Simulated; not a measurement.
# Na2F2, PBE: a self-consistent calculation at fixed positions

Program: an electronic-structure code (development build), plane waves with its own PAW datasets. The cell is strained, with displaced atoms. It was generated, and needn't be a real material.

## Input

Lengths are in Å, energies in eV and positions fractional. Keys for the starting density, mixing and convergence are left out.

```yaml
crystal:
  lattice:
    - [-4.541898, 2.311325, 2.236293]
    - [2.299639, -0.022802, 2.316476]
    - [2.275932, 2.320387, 0.000905]
  atoms:
    - { symbol: Na, position: [0.988289, 0.986816, 0.968627] }
    - { symbol: Na, position: [0.498538, 0.499747, 0.492667] }
    - { symbol: F, position: [0.250106, 0.743665, 0.729669] }
    - { symbol: F, position: [0.74873, 0.239448, 0.264317] }
kpoints:
  mp_grid: { grid: [4, 6, 6], shift: [0.0, 0.0, 0.5] }
magnetization:
  spin_polarized: false
scf:
  occupations: { method: fermi_dirac }
  lower_state_search: "off"
hamiltonian:
  pseudopotentials: { kind: paw }
  xc: pbe
basis:
  ecutwfc: 420
```

## Result

- Free energy: -4594.7947 eV per cell, -1148.6987 eV per atom (its zero depends on the PAW datasets)
- Energy extrapolated to zero smearing: -4594.7947 eV per cell
- Valence electrons: 32
- k-points at the start of the run: 72
- Spin: not polarised

Electrons near each atom are the smooth valence density's integral over a sphere (radii in Å: Na 1.40, F 0.96). The spheres may overlap, only waves up to 11 Å⁻¹ are summed, and the values aren't ionic charges.

| Atom | Electrons |
|---|---|
| Na 1 | 8.49 |
| Na 2 | 8.50 |
| F 3 | 6.73 |
| F 4 | 6.74 |

Long-wave Fourier components of the smooth valence density, as its integral over the cell times exp(-iG·r), in electrons:

| h k l | d, Å | Re | Im |
|---|---|---|---|
| 1 0 0 | 5.255 | -0.08 | 0.49 |
| 0 0 1 | 2.800 | -1.29 | 0.95 |
| 0 1 0 | 2.797 | 0.12 | 0.53 |
| 1 -1 -1 | 2.762 | 0.93 | -1.15 |
| 1 -1 0 | 2.688 | 2.32 | 0.51 |
| 0 1 1 | 2.654 | 2.15 | 1.31 |
| 1 0 -1 | 2.651 | 2.34 | -0.86 |
| 2 0 0 | 2.627 | 2.27 | 0.97 |
| 1 0 1 | 2.324 | 20.9 | 2.11 |
| 1 1 0 | 2.296 | 20.9 | 1.50 |
| 2 -1 -1 | 2.279 | 20.7 | -1.53 |
| 2 -1 0 | 2.126 | -0.05 | 0.26 |
| 1 1 1 | 2.106 | -1.10 | 1.55 |
| 2 0 -1 | 2.088 | 0.98 | -0.14 |

This state isn't known to be the ground state.
